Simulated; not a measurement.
# Ir6P6Ca3, PBE: a self-consistent calculation at fixed positions

Program: an electronic-structure code (development build), plane waves with its own PAW datasets. The cell is a crystal's, with a point defect. It was generated, and needn't be a real material.

## Input

Lengths are in Å, energies in eV and positions fractional. Keys for the starting density, mixing and convergence are left out.

```yaml
crystal:
  lattice:
    - [6.575236, -0.020257, -0.060921]
    - [-3.305161, 5.540382, 0.009408]
    - [-0.064801, -0.025858, 6.747274]
  atoms:
    - { symbol: Ir, position: [0.133988, 0.002573, 0.161342] }
    - { symbol: Ir, position: [0.007693, 0.143812, 0.81667] }
    - { symbol: Ir, position: [0.865852, 0.869054, 0.500107] }
    - { symbol: Ir, position: [0.508099, 0.996832, 0.657391] }
    - { symbol: P, position: [0.970268, 0.511605, 0.335206] }
    - { symbol: Ir, position: [0.487078, 0.484429, 0.00659] }
    - { symbol: P, position: [0.208932, 0.858589, 0.467261] }
    - { symbol: P, position: [0.113443, 0.332906, 0.117784] }
    - { symbol: Ir, position: [0.679032, 0.772451, 0.78326] }
    - { symbol: P, position: [0.885502, 0.240791, 0.540761] }
    - { symbol: P, position: [0.350171, 0.119313, 0.858214] }
    - { symbol: P, position: [0.770301, 0.658786, 0.217501] }
    - { symbol: Ca, position: [0.586785, 0.993128, 0.180438] }
    - { symbol: Ca, position: [0.001506, 0.589247, 0.829974] }
    - { symbol: Ca, position: [0.387194, 0.401136, 0.504712] }
kpoints:
  mp_grid: { grid: [3, 3, 3], shift: [0.5, 0.0, 0.5] }
magnetization:
  spin_polarized: false
scf:
  occupations: { method: fermi_dirac }
  lower_state_search: "off"
hamiltonian:
  pseudopotentials: { kind: paw }
  xc: pbe
basis:
  ecutwfc: 420
```

## Result

- Free energy: -81598.6510 eV per cell, -5439.9101 eV per atom (its zero depends on the PAW datasets)
- Energy extrapolated to zero smearing: -81598.5466 eV per cell
- Valence electrons: 162
- k-points at the start of the run: 14
- Spin: not polarised

Electrons near each atom are the smooth valence density's integral over a sphere (radii in Å: Ir 1.40, P 1.39, Ca 1.40). The spheres may overlap, only waves up to 11 Å⁻¹ are summed, and the values aren't ionic charges.

| Atom | Electrons |
|---|---|
| Ir 1 | 16.46 |
| Ir 2 | 16.77 |
| Ir 3 | 16.84 |
| Ir 4 | 16.77 |
| P 5 | 5.34 |
| Ir 6 | 16.80 |
| P 7 | 5.70 |
| P 8 | 5.46 |
| Ir 9 | 17.14 |
| P 10 | 5.64 |
| P 11 | 5.64 |
| P 12 | 5.83 |
| Ca 13 | 8.53 |
| Ca 14 | 8.62 |
| Ca 15 | 8.60 |

Long-wave Fourier components of the smooth valence density, as the integral over the cell of the density times exp(-iG·r), in electrons:

| h k l | d, Å | Re | Im |
|---|---|---|---|
| 0 0 1 | 6.746 | 4.54 | 21.1 |
| 1 -1 0 | 5.667 | 36.2 | 6.82 |
| 1 0 0 | 5.636 | 2.11 | 8.49 |
| 0 1 0 | 5.530 | 27.5 | 8.91 |
| 1 0 -1 | 4.369 | 10.0 | -4.55 |
| 1 -1 -1 | 4.366 | 28.3 | -0.66 |
| 1 -1 1 | 4.313 | -6.32 | -1.16 |
| 0 1 -1 | 4.293 | -9.98 | -12.3 |
| 1 0 1 | 4.283 | -16.4 | -14.5 |
| 0 1 1 | 4.261 | -15.7 | -4.52 |
| 0 0 2 | 3.373 | -5.19 | -7.45 |
| 2 -1 0 | 3.287 | -7.23 | 0.13 |
| 1 -2 0 | 3.224 | -12.9 | -2.13 |
| 1 1 0 | 3.207 | -11.5 | 0.13 |

This state isn't known to be the ground state.
